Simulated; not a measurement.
# PtRb2Cl6, r2SCAN: a self-consistent calculation at fixed positions

Program: an electronic-structure code (development build), plane waves with its own PAW datasets. The cell is strained, with displaced atoms. It was generated, and needn't be a real material.

## Input

Lengths are in Å, energies in eV and positions fractional. Keys for the starting density, mixing and convergence are left out.

```yaml
crystal:
  lattice:
    - [-0.074618, 5.108563, 5.030549]
    - [5.092943, -0.002075, 4.958005]
    - [5.085013, 5.028089, 0.005855]
  atoms:
    - { symbol: Pt, position: [0.004762, 0.000366, 0.986256] }
    - { symbol: Rb, position: [0.246262, 0.257327, 0.251085] }
    - { symbol: Rb, position: [0.739172, 0.768685, 0.740987] }
    - { symbol: Cl, position: [0.765192, 0.257814, 0.228323] }
    - { symbol: Cl, position: [0.22197, 0.775031, 0.209055] }
    - { symbol: Cl, position: [0.225382, 0.763706, 0.75732] }
    - { symbol: Cl, position: [0.772464, 0.244446, 0.768781] }
    - { symbol: Cl, position: [0.217256, 0.247261, 0.784685] }
    - { symbol: Cl, position: [0.789526, 0.764312, 0.22486] }
kpoints:
  mp_grid: { grid: [3, 3, 3], shift: [0.0, 0.5, 0.5] }
magnetization:
  spin_polarized: false
scf:
  occupations: { method: gaussian, width: 0.175 }
  lower_state_search: "off"
hamiltonian:
  pseudopotentials: { kind: paw }
  xc: r2scan
basis:
  ecutwfc: 500
```

## Result

- Free energy: -25606.7932 eV per cell, -2845.1992 eV per atom (its zero depends on the PAW datasets)
- Energy extrapolated to zero smearing: -25606.7932 eV per cell
- Valence electrons: 78
- k-points at the start of the run: 14
- Spin: not polarised

Electrons near each atom are the smooth valence density's integral over a sphere (radii in Å: Pt 1.40, Rb 1.40, Cl 1.28). The spheres may overlap, only waves up to 11 Å⁻¹ are summed, and the values aren't ionic charges.

| Atom | Electrons |
|---|---|
| Pt 1 | 17.20 |
| Rb 2 | 7.44 |
| Rb 3 | 7.44 |
| Cl 4 | 6.14 |
| Cl 5 | 6.32 |
| Cl 6 | 6.19 |
| Cl 7 | 6.28 |
| Cl 8 | 6.27 |
| Cl 9 | 6.30 |

Long-wave Fourier components of the smooth valence density, as its integral over the cell times exp(-iG·r), in electrons:

| h k l | d, Å | Re | Im |
|---|---|---|---|
| 1 0 0 | 5.932 | 21.1 | -0.42 |
| 0 1 0 | 5.819 | 17.8 | -0.24 |
| 1 1 1 | 5.818 | 19.4 | 0.76 |
| 0 0 1 | 5.808 | 20.3 | 1.43 |
| 0 1 1 | 5.125 | 12.6 | 1.62 |
| 1 0 1 | 5.068 | 13.3 | -0.74 |
| 1 1 0 | 4.991 | 12.9 | -0.28 |
| 1 -1 0 | 3.633 | 13.9 | -0.44 |
| 1 0 -1 | 3.599 | 14.5 | -1.61 |
| 2 1 1 | 3.584 | 14.7 | 1.51 |
| 1 1 2 | 3.575 | 14.3 | -0.32 |
| 1 2 1 | 3.553 | 13.5 | 1.01 |
| 0 1 -1 | 3.529 | 13.9 | -1.95 |
| 1 -1 -1 | 3.110 | 12.5 | -1.21 |

This state isn't known to be the ground state.
